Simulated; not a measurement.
# Cu2O4Cr2, r2SCAN: a self-consistent calculation at fixed positions

Program: an electronic-structure code (development build), plane waves with its own PAW datasets. The cell matches entry 8104065 of the Crystallography Open Database, at 1.024 times its volume per atom.

## Input

Lengths are in Å, energies in eV and positions fractional. Keys for the starting density, mixing and convergence are left out.

```yaml
crystal:
  lattice:
    - [2.99717931, 0.0, 0.0]
    - [-1.49858966, 2.59563388, 0.0]
    - [0.0, 0.0, 11.48885142]
  atoms:
    - { symbol: Cu, position: [0.3333, 0.6667, 0.25], spin: 1.0 }
    - { symbol: Cu, position: [0.6666, 0.3333, 0.75], spin: -1.0 }
    - { symbol: O, position: [0.3333, 0.6667, 0.0881], spin: 0.0 }
    - { symbol: O, position: [0.6666, 0.3333, 0.5881], spin: 0.0 }
    - { symbol: O, position: [0.3333, 0.6667, 0.4119], spin: 0.0 }
    - { symbol: O, position: [0.6667, 0.3334, 0.9119], spin: 0.0 }
    - { symbol: Cr, position: [0.0, 0.0, 0.0], spin: 3.0 }
    - { symbol: Cr, position: [0.0, 0.0, 0.5], spin: -3.0 }
kpoints:
  mp_grid: { grid: [7, 7, 2], shift: [0.0, 0.0, 0.5] }
magnetization:
  spin_polarized: true
scf:
  occupations: { method: fermi_dirac }
hamiltonian:
  pseudopotentials: { kind: paw }
  xc: r2scan
basis:
  ecutwfc: 500
```

## Result

- Free energy: -22305.8572 eV per cell, -2788.2322 eV per atom (its zero depends on the PAW datasets)
- Energy extrapolated to zero smearing: -22305.8572 eV per cell
- Valence electrons: 90
- k-points at the start of the run: 49
- Spin: collinear
- Total spin moment of the cell: about 0.0 μB

Electrons near each atom are the smooth valence density's integral over a sphere (radii in Å: Cu 1.40, O 0.95, Cr 1.40). The spheres may overlap, only waves up to 11 Å⁻¹ are summed, and the values aren't ionic charges. The spin moments are the program's own, from other spheres that don't overlap.

| Atom | Electrons | Spin moment, μB |
|---|---|---|
| Cu 1 | 18.87 | 0.00 |
| Cu 2 | 18.87 | 0.00 |
| O 3 | 5.79 | 0.00 |
| O 4 | 5.79 | 0.00 |
| O 5 | 5.79 | 0.00 |
| O 6 | 5.79 | 0.00 |
| Cr 7 | 13.93 | 2.47 |
| Cr 8 | 13.93 | -2.47 |

Long-wave Fourier components of the smooth valence density, as its integral over the cell times exp(-iG·r), in electrons:

| h k l | d, Å | Re | Im |
|---|---|---|---|
| 0 0 2 | 5.744 | -0.55 | 0.00 |
| 0 0 4 | 2.872 | 36.2 | 0.00 |
| 0 1 0 | 2.596 | -4.79 | 0.00 |
| 1 -1 0 | 2.596 | -4.80 | -0.01 |
| 1 0 0 | 2.596 | -4.80 | -0.01 |
| 0 1 1 | 2.532 | 30.3 | 0.00 |
| 0 1 -1 | 2.532 | -30.3 | 0.00 |
| 1 -1 1 | 2.532 | 30.3 | 0.01 |
| 1 -1 -1 | 2.532 | -30.3 | -0.01 |
| 1 0 1 | 2.532 | -30.3 | -0.01 |
| 1 0 -1 | 2.532 | 30.3 | 0.01 |
| 0 1 2 | 2.365 | 25.1 | 0.00 |
| 0 1 -2 | 2.365 | 25.1 | 0.00 |
| 1 -1 2 | 2.365 | 25.1 | 0.00 |

This state isn't known to be the ground state.
